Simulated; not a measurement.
# I2, PBE: a self-consistent calculation at fixed positions

Program: an electronic-structure code (development build), plane waves with its own PAW datasets. The cell is a known structure type with other elements put in, at an estimated volume. It was generated, and needn't be a real material.

## Input

Lengths are in Å, energies in eV and positions fractional. Keys for the starting density, mixing and convergence are left out.

```yaml
crystal:
  lattice:
    - [0.0, 0.0, 3.609759]
    - [3.352829, -3.186497, 1.804879]
    - [3.352829, 3.186497, -1.804879]
  atoms:
    - { symbol: I, position: [0.443, 0.75, 0.25] }
    - { symbol: I, position: [0.557, 0.25, 0.75] }
kpoints:
  mp_grid: { grid: [6, 4, 4], shift: [0.0, 0.0, 0.0] }
magnetization:
  spin_polarized: false
scf:
  occupations: { method: fermi_dirac, width: 0.043 }
  lower_state_search: "off"
hamiltonian:
  pseudopotentials: { kind: paw }
  xc: pbe
basis:
  ecutwfc: 420
```

## Result

- Free energy: -15025.0193 eV per cell, -7512.5097 eV per atom (its zero depends on the PAW datasets)
- Energy extrapolated to zero smearing: -15025.0094 eV per cell
- Valence electrons: 34
- k-points at the start of the run: 34
- Spin: not polarised

Electrons near each atom are the smooth valence density's integral over a sphere (radii in Å: I 1.40). The spheres may overlap, only waves up to 11 Å⁻¹ are summed, and the values aren't ionic charges.

| Atom | Electrons |
|---|---|
| I 1 | 14.91 |
| I 2 | 14.91 |

Long-wave Fourier components of the smooth valence density, as its integral over the cell times exp(-iG·r), in electrons:

| h k l | d, Å | Re | Im |
|---|---|---|---|
| 0 1 1 | 3.353 | 22.0 | 0.00 |
| 0 1 -1 | 3.187 | -21.1 | 0.00 |
| 1 1 0 | 3.179 | 7.38 | 0.00 |
| 1 0 -1 | 3.179 | 7.38 | 0.00 |
| 1 0 0 | 3.141 | -19.5 | 0.00 |
| 1 1 -1 | 3.141 | 19.5 | 0.00 |
| 0 2 0 | 2.310 | -15.5 | 0.00 |
| 0 0 2 | 2.310 | -15.5 | 0.00 |
| 1 1 1 | 2.292 | -14.4 | 0.00 |
| 1 2 0 | 2.292 | 14.4 | 0.00 |
| 1 -1 -1 | 2.292 | -14.4 | 0.00 |
| 1 0 -2 | 2.292 | 14.4 | 0.00 |
| 1 2 -1 | 2.250 | -5.25 | 0.00 |
| 1 -1 0 | 2.250 | -5.24 | 0.00 |

This state isn't known to be the ground state.
